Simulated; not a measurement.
# SrP2O8Zr, r2SCAN: a self-consistent calculation at fixed positions

Program: an electronic-structure code (development build), plane waves with its own PAW datasets. The cell is disordered. It was generated, and needn't be a real material.

## Input

Lengths are in Å, energies in eV and positions fractional. Keys for the starting density, mixing and convergence are left out.

```yaml
crystal:
  lattice:
    - [6.044378, -0.105756, -0.948768]
    - [-0.249196, 5.819252, 0.814753]
    - [0.830923, 0.276114, 5.352249]
  atoms:
    - { symbol: Sr, position: [0.839164, 0.201814, 0.041941] }
    - { symbol: P, position: [0.604437, 0.310666, 0.524921] }
    - { symbol: P, position: [0.874517, 0.680545, 0.619308] }
    - { symbol: O, position: [0.428326, 0.028454, 0.812618] }
    - { symbol: O, position: [0.50556, 0.977676, 0.409236] }
    - { symbol: Zr, position: [0.175148, 0.71234, 0.156117] }
    - { symbol: O, position: [0.572519, 0.674527, 0.378273] }
    - { symbol: O, position: [0.681601, 0.657141, 0.042207] }
    - { symbol: O, position: [0.224725, 0.585239, 0.690771] }
    - { symbol: O, position: [0.522706, 0.736813, 0.722928] }
    - { symbol: O, position: [0.208816, 0.24908, 0.670364] }
    - { symbol: O, position: [0.378316, 0.295626, 0.981111] }
kpoints:
  mp_grid: { grid: [3, 3, 4], shift: [0.0, 0.5, 0.0] }
magnetization:
  spin_polarized: false
scf:
  occupations: { method: methfessel_paxton, width: 0.0589 }
  lower_state_search: "off"
hamiltonian:
  pseudopotentials: { kind: paw }
  xc: r2scan
basis:
  ecutwfc: 500
```

## Result

- Free energy: -13786.9226 eV per cell, -1148.9102 eV per atom (its zero depends on the PAW datasets)
- Energy extrapolated to zero smearing: -13786.9226 eV per cell
- Valence electrons: 80
- k-points at the start of the run: 19
- Spin: not polarised

Electrons near each atom are the smooth valence density's integral over a sphere (radii in Å: Sr 1.40, P 1.39, O 0.95, Zr 1.40). The spheres may overlap, only waves up to 11 Å⁻¹ are summed, and the values aren't ionic charges.

| Atom | Electrons |
|---|---|
| Sr 1 | 7.92 |
| P 2 | 3.95 |
| P 3 | 4.05 |
| O 4 | 5.31 |
| O 5 | 5.36 |
| Zr 6 | 9.41 |
| O 7 | 5.38 |
| O 8 | 5.31 |
| O 9 | 5.33 |
| O 10 | 5.27 |
| O 11 | 5.25 |
| O 12 | 5.28 |

Long-wave Fourier components of the smooth valence density, as the integral over the cell of the density times exp(-iG·r), in electrons:

| h k l | d, Å | Re | Im |
|---|---|---|---|
| 1 0 0 | 6.099 | -17.1 | -5.58 |
| 0 1 0 | 5.765 | -4.23 | 8.50 |
| 0 0 1 | 5.334 | 4.75 | 6.33 |
| 1 -1 0 | 4.371 | -4.39 | 5.16 |
| 0 1 1 | 4.325 | 6.04 | -5.84 |
| 1 0 1 | 4.040 | 13.1 | -2.97 |
| 1 1 0 | 4.029 | -6.90 | -2.66 |
| 1 0 -1 | 3.991 | -2.33 | 4.46 |
| 1 -1 -1 | 3.616 | 2.60 | -7.37 |
| 0 1 -1 | 3.604 | -6.92 | -4.56 |
| 1 1 1 | 3.446 | 6.91 | -7.47 |
| 1 -1 1 | 3.186 | -2.08 | 0.83 |
| 2 0 0 | 3.050 | -1.96 | -4.35 |
| 1 1 -1 | 3.025 | 5.36 | 11.9 |

This state isn't known to be the ground state.
